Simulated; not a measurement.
# LiRhF5Cl, r2SCAN: a self-consistent calculation at fixed positions

Program: an electronic-structure code (development build), plane waves with its own PAW datasets. The cell is a crystal's, with a point defect. It was generated, and needn't be a real material.

## Input

Lengths are in Å, energies in eV and positions fractional. Keys for the starting density, mixing and convergence are left out.

```yaml
crystal:
  lattice:
    - [2.822088, 4.539683, 0.100478]
    - [-2.54049, 4.377102, 0.201492]
    - [-0.184807, -2.815304, 4.846733]
  atoms:
    - { symbol: Li, position: [0.503698, 0.495824, 0.499098] }
    - { symbol: Rh, position: [0.996408, 0.012418, 0.004889] }
    - { symbol: F, position: [0.246453, 0.873476, 0.767119] }
    - { symbol: F, position: [0.634822, 0.244259, 0.764112] }
    - { symbol: F, position: [0.900289, 0.635655, 0.758677] }
    - { symbol: F, position: [0.75901, 0.115006, 0.242053] }
    - { symbol: Cl, position: [0.381422, 0.759826, 0.25026] }
    - { symbol: F, position: [0.102634, 0.370754, 0.239227] }
kpoints:
  mp_grid: { grid: [4, 4, 4], shift: [0.5, 0.5, 0.0] }
magnetization:
  spin_polarized: false
scf:
  occupations: { method: gaussian, width: 0.0104 }
  lower_state_search: "off"
hamiltonian:
  pseudopotentials: { kind: paw }
  xc: r2scan
total_charge: -1
basis:
  ecutwfc: 500
```

## Result

- Free energy: -11749.2567 eV per cell, -1468.6571 eV per atom (its zero depends on the PAW datasets)
- Energy extrapolated to zero smearing: -11749.2562 eV per cell
- Valence electrons: 63
- k-points at the start of the run: 32
- Spin: not polarised

Electrons near each atom are the smooth valence density's integral over a sphere (radii in Å: Li 1.40, Rh 1.40, F 0.96, Cl 1.28). The spheres may overlap, only waves up to 11 Å⁻¹ are summed, and the values aren't ionic charges.

| Atom | Electrons |
|---|---|
| Li 1 | 3.30 |
| Rh 2 | 16.80 |
| F 3 | 6.70 |
| F 4 | 6.73 |
| F 5 | 6.69 |
| F 6 | 6.70 |
| Cl 7 | 6.52 |
| F 8 | 6.71 |

Long-wave Fourier components of the smooth valence density, as its integral over the cell times exp(-iG·r), in electrons:

| h k l | d, Å | Re | Im |
|---|---|---|---|
| 0 0 1 | 4.936 | 13.9 | 0.59 |
| 1 0 0 | 4.497 | 13.8 | 1.46 |
| 0 1 0 | 4.353 | 12.1 | -1.80 |
| 1 1 -1 | 4.180 | 12.8 | -1.75 |
| 1 0 -1 | 3.980 | 17.6 | 1.36 |
| 1 1 0 | 3.929 | 18.6 | 0.44 |
| 0 1 -1 | 3.712 | 20.9 | -0.60 |
| 0 1 1 | 2.948 | 5.60 | -1.51 |
| 1 0 1 | 2.913 | 10.2 | -1.39 |
| 1 1 -2 | 2.755 | 8.25 | -2.88 |
| 1 -1 0 | 2.676 | -2.73 | -0.08 |
| 2 1 -1 | 2.665 | -2.17 | 2.10 |
| 1 1 1 | 2.545 | 7.06 | 1.28 |
| 1 2 -1 | 2.525 | -1.53 | -2.03 |

This state isn't known to be the ground state.
